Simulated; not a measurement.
# CaI2, PBE: a self-consistent calculation at fixed positions

Program: an electronic-structure code (development build), plane waves with its own PAW datasets. The cell is a known structure type with other elements put in, then strained and with its atoms displaced. It was generated, and needn't be a real material.

## Input

Lengths are in Å, energies in eV and positions fractional. Keys for the starting density, mixing and convergence are left out.

```yaml
crystal:
  lattice:
    - [-0.015892, 3.763346, -0.024763]
    - [3.793842, -0.015892, 0.018766]
    - [1.855553, 1.91783, -6.785265]
  atoms:
    - { symbol: Ca, position: [0.820771, 0.970432, 0.056366] }
    - { symbol: I, position: [0.270837, 0.340447, 0.26917] }
    - { symbol: I, position: [0.623877, 0.653655, 0.750955] }
kpoints:
  mp_grid: { grid: [5, 5, 3], shift: [0.5, 0.5, 0.0] }
magnetization:
  spin_polarized: false
scf:
  occupations: { method: fermi_dirac }
  lower_state_search: "off"
hamiltonian:
  pseudopotentials: { kind: paw }
  xc: pbe
basis:
  ecutwfc: 420
```

## Result

- Free energy: -16846.3460 eV per cell, -5615.4487 eV per atom (its zero depends on the PAW datasets)
- Energy extrapolated to zero smearing: -16846.3460 eV per cell
- Valence electrons: 44
- k-points at the start of the run: 38
- Spin: not polarised

Electrons near each atom are the smooth valence density's integral over a sphere (radii in Å: Ca 1.40, I 1.40). The spheres may overlap, only waves up to 11 Å⁻¹ are summed, and the values aren't ionic charges.

| Atom | Electrons |
|---|---|
| Ca 1 | 8.51 |
| I 2 | 15.23 |
| I 3 | 15.15 |

Long-wave Fourier components of the smooth valence density, as its integral over the cell times exp(-iG·r), in electrons:

| h k l | d, Å | Re | Im |
|---|---|---|---|
| 0 0 1 | 6.782 | 6.27 | -2.74 |
| 0 1 0 | 3.663 | -6.75 | 0.95 |
| 0 1 1 | 3.644 | -12.5 | -0.23 |
| 1 0 1 | 3.638 | -15.2 | -0.85 |
| 1 0 0 | 3.614 | -7.17 | 2.44 |
| 0 0 2 | 3.391 | -17.4 | -1.25 |
| 0 1 -1 | 2.920 | 21.7 | 4.22 |
| 1 0 2 | 2.911 | 15.5 | 4.43 |
| 0 1 2 | 2.892 | 17.2 | -4.05 |
| 1 0 -1 | 2.874 | 17.0 | 12.3 |
| 1 -1 0 | 2.683 | 20.2 | 9.66 |
| 1 1 1 | 2.661 | 18.4 | 8.68 |
| 1 -1 1 | 2.509 | 5.10 | 2.93 |
| 1 -1 -1 | 2.481 | -1.52 | 3.44 |

This state isn't known to be the ground state.
